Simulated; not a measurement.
# O4Tb2, PBE +U: a self-consistent calculation at fixed positions

Program: an electronic-structure code (development build), plane waves with its own PAW datasets. The cell is a known structure type with other elements put in, at an estimated volume. It was generated, and needn't be a real material.

## Input

Lengths are in Å, energies in eV and positions fractional. Keys for the starting density, mixing and convergence are left out.

```yaml
crystal:
  lattice:
    - [0.0, 3.712817, 0.0]
    - [3.712817, 0.0, 0.0]
    - [3.712816, 3.712816, -6.264748]
  atoms:
    - { symbol: O, position: [0.396, 0.396, 0.104] }
    - { symbol: O, position: [0.396, 0.396, 0.604] }
    - { symbol: O, position: [0.604, 0.604, 0.396] }
    - { symbol: O, position: [0.604, 0.604, 0.896] }
    - { symbol: Tb, position: [0.0, 0.0, 0.0], spin: 6.0 }
    - { symbol: Tb, position: [0.0, 0.0, 0.5], spin: 6.0 }
kpoints:
  mp_grid: { grid: [6, 6, 3], shift: [0.0, 0.0, 0.0] }
magnetization:
  spin_polarized: true
  magnetic_field: -3.58
scf:
  occupations: { method: fermi_dirac }
hamiltonian:
  pseudopotentials: { kind: paw }
  xc: pbe
  hubbard:
    projectors: all-electron-ortho-atomic
    sites: [{ species: Tb, l: f, u: 7.06, j: 0.98 }]
basis:
  ecutwfc: 420
```

## Result

- Free energy: -22154.6375 eV per cell, -3692.4396 eV per atom (its zero depends on the PAW datasets)
- Energy extrapolated to zero smearing: -22154.6233 eV per cell
- Valence electrons: 62
- k-points at the start of the run: 56 (the crystal's symmetry wasn't imposed)
- Spin: collinear
- Total spin moment of the cell: about -10.1 μB

Electrons near each atom are the smooth valence density's integral over a sphere (radii in Å: O 0.95, Tb 1.40). The spheres may overlap, only waves up to 11 Å⁻¹ are summed, and the values aren't ionic charges. The spin moments are the program's own, from other spheres that don't overlap.

| Atom | Electrons | Spin moment, μB |
|---|---|---|
| O 1 | 5.97 | 0.01 |
| O 2 | 5.97 | 0.01 |
| O 3 | 5.97 | 0.01 |
| O 4 | 5.97 | 0.01 |
| Tb 5 | 16.91 | -4.94 |
| Tb 6 | 16.91 | -4.94 |

Long-wave Fourier components of the smooth valence density, as the integral over the cell of the density times exp(-iG·r), in electrons:

| h k l | d, Å | Re | Im |
|---|---|---|---|
| 0 1 0 | 3.194 | 10.3 | 0.00 |
| 1 0 0 | 3.194 | 10.3 | 0.00 |
| 0 1 2 | 3.194 | 10.3 | 0.00 |
| 1 0 2 | 3.194 | 10.3 | 0.00 |
| 0 0 2 | 3.132 | 28.4 | 0.00 |
| 1 -1 0 | 2.625 | 37.1 | 0.00 |
| 1 1 2 | 2.625 | 37.1 | 0.00 |
| 1 1 0 | 2.012 | 18.8 | 0.00 |
| 1 -1 2 | 2.012 | 18.8 | 0.00 |
| 1 -1 -2 | 2.012 | 18.8 | 0.00 |
| 1 1 4 | 2.012 | 18.8 | 0.00 |
| 0 2 2 | 1.856 | 24.4 | 0.00 |
| 2 0 2 | 1.856 | 24.4 | 0.00 |
| 0 1 -2 | 1.820 | 18.5 | 0.00 |

This state isn't known to be the ground state. An open f shell has many self-consistent states, and a run often ends in a higher one.
